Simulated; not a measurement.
# S4Lu3, RPBE: a self-consistent calculation at fixed positions

Program: an electronic-structure code (development build), plane waves with its own PAW datasets. The cell is a crystal's, with a point defect. It was generated, and needn't be a real material.

## Input

Lengths are in Å, energies in eV and positions fractional. Keys for the starting density, mixing and convergence are left out.

```yaml
crystal:
  lattice:
    - [-2.628367, -0.02249, 2.622645]
    - [2.559492, -5.30184, 2.59875]
    - [2.6071, 5.304467, 2.556397]
  atoms:
    - { symbol: S, position: [0.030735, 0.256748, 0.759247] }
    - { symbol: S, position: [0.979855, 0.770268, 0.269981] }
    - { symbol: S, position: [0.483337, 0.239364, 0.253839] }
    - { symbol: S, position: [0.546186, 0.754944, 0.77153] }
    - { symbol: Lu, position: [0.010988, 0.99103, 0.996868] }
    - { symbol: Lu, position: [0.006261, 0.494632, 0.494509] }
    - { symbol: Lu, position: [0.509418, 0.995722, 0.49982] }
kpoints:
  mp_grid: { grid: [5, 3, 3], shift: [0.5, 0.5, 0.0] }
magnetization:
  spin_polarized: false
scf:
  occupations: { method: fermi_dirac }
  lower_state_search: "off"
hamiltonian:
  pseudopotentials: { kind: paw }
  xc: rpbe
basis:
  ecutwfc: 420
```

## Result

- Free energy: -47868.9468 eV per cell, -6838.4210 eV per atom (its zero depends on the PAW datasets)
- Energy extrapolated to zero smearing: -47868.9328 eV per cell
- Valence electrons: 99
- k-points at the start of the run: 23
- Spin: not polarised

Electrons near each atom are the smooth valence density's integral over a sphere (radii in Å: S 1.32, Lu 1.40). The spheres may overlap, only waves up to 11 Å⁻¹ are summed, and the values aren't ionic charges.

| Atom | Electrons |
|---|---|
| S 1 | 5.47 |
| S 2 | 5.60 |
| S 3 | 5.64 |
| S 4 | 5.62 |
| Lu 5 | 23.14 |
| Lu 6 | 23.01 |
| Lu 7 | 23.15 |

Long-wave Fourier components of the smooth valence density, as the integral over the cell of the density times exp(-iG·r), in electrons:

| h k l | d, Å | Re | Im |
|---|---|---|---|
| 0 0 1 | 6.014 | -22.0 | -0.34 |
| 0 1 0 | 6.011 | 23.1 | 1.05 |
| 0 1 -1 | 5.303 | 21.4 | 1.07 |
| 1 0 0 | 3.713 | 19.2 | -0.51 |
| 0 1 1 | 3.649 | 18.8 | 1.42 |
| 0 1 -2 | 3.183 | 18.3 | 1.42 |
| 0 2 -1 | 3.181 | -17.8 | 0.19 |
| 1 0 -1 | 3.172 | 17.4 | -1.42 |
| 1 1 0 | 3.166 | -19.8 | 0.65 |
| 1 -1 0 | 3.152 | -15.5 | 0.55 |
| 1 0 1 | 3.147 | 16.8 | -1.65 |
| 1 1 -1 | 3.059 | 41.2 | -1.72 |
| 1 -1 1 | 3.024 | 41.0 | -2.73 |
| 0 0 2 | 3.007 | 41.1 | 3.77 |

This state isn't known to be the ground state.
